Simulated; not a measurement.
# Mn2Br6Cs2, r2SCAN: a self-consistent calculation at fixed positions

Program: an electronic-structure code (development build), plane waves with its own PAW datasets. The cell is a known structure type with other elements put in, at an estimated volume. It was generated, and needn't be a real material.

## Input

Lengths are in Å, energies in eV and positions fractional. Keys for the starting density, mixing and convergence are left out.

```yaml
crystal:
  lattice:
    - [0.0, 5.49241318, 5.49241318]
    - [5.49241318, 0.0, 5.49241318]
    - [5.49241318, 5.49241318, 0.0]
  atoms:
    - { symbol: Mn, position: [0.0, 0.0, 0.0], spin: 5.0 }
    - { symbol: Mn, position: [0.5, 0.5, 0.5], spin: -5.0 }
    - { symbol: Br, position: [0.75, 0.25, 0.25] }
    - { symbol: Br, position: [0.25, 0.75, 0.75] }
    - { symbol: Br, position: [0.25, 0.75, 0.25] }
    - { symbol: Br, position: [0.75, 0.25, 0.75] }
    - { symbol: Br, position: [0.25, 0.25, 0.75] }
    - { symbol: Br, position: [0.75, 0.75, 0.25] }
    - { symbol: Cs, position: [0.25, 0.25, 0.25] }
    - { symbol: Cs, position: [0.75, 0.75, 0.75] }
kpoints:
  mp_grid: { grid: [3, 3, 3], shift: [0.0, 0.0, 0.0] }
magnetization:
  spin_polarized: true
scf:
  occupations: { method: fermi_dirac, width: 0.0162 }
hamiltonian:
  pseudopotentials: { kind: paw }
  xc: r2scan
basis:
  ecutwfc: 500
```

## Result

- Free energy: -35952.8251 eV per cell, -3595.2825 eV per atom (its zero depends on the PAW datasets)
- Energy extrapolated to zero smearing: -35952.8251 eV per cell
- Valence electrons: 90
- k-points at the start of the run: 4
- Spin: collinear
- Total spin moment of the cell: about 0.0 μB

Electrons near each atom are the smooth valence density's integral over a sphere (radii in Å: Mn 1.40, Br 1.40, Cs 1.40). The spheres may overlap, only waves up to 11 Å⁻¹ are summed, and the values aren't ionic charges. The spin moments are the program's own, from other spheres that don't overlap.

| Atom | Electrons | Spin moment, μB |
|---|---|---|
| Mn 1 | 13.66 | 4.52 |
| Mn 2 | 13.66 | -4.52 |
| Br 3 | 6.12 | 0.00 |
| Br 4 | 6.12 | 0.00 |
| Br 5 | 6.12 | 0.00 |
| Br 6 | 6.12 | 0.00 |
| Br 7 | 6.12 | 0.00 |
| Br 8 | 6.12 | 0.00 |
| Cs 9 | 6.67 | 0.00 |
| Cs 10 | 6.67 | 0.00 |

Long-wave Fourier components of the smooth valence density, as the integral over the cell of the density times exp(-iG·r), in electrons:

| h k l | d, Å | Re | Im |
|---|---|---|---|
| 0 1 1 | 5.492 | 24.4 | 0.00 |
| 1 0 1 | 5.492 | 24.4 | 0.00 |
| 1 1 0 | 5.492 | 24.4 | 0.00 |
| 0 1 -1 | 3.884 | 23.7 | 0.00 |
| 1 0 -1 | 3.884 | 23.7 | 0.00 |
| 1 1 2 | 3.884 | 23.7 | 0.00 |
| 1 2 1 | 3.884 | 23.7 | 0.00 |
| 1 -1 0 | 3.884 | 23.7 | 0.00 |
| 2 1 1 | 3.884 | 23.7 | 0.00 |
| 0 0 2 | 3.171 | -4.58 | 0.00 |
| 0 2 0 | 3.171 | -4.58 | 0.00 |
| 2 0 0 | 3.171 | -4.58 | 0.00 |
| 2 2 2 | 3.171 | -4.58 | 0.00 |
| 0 2 2 | 2.746 | 38.7 | 0.00 |

This state isn't known to be the ground state.
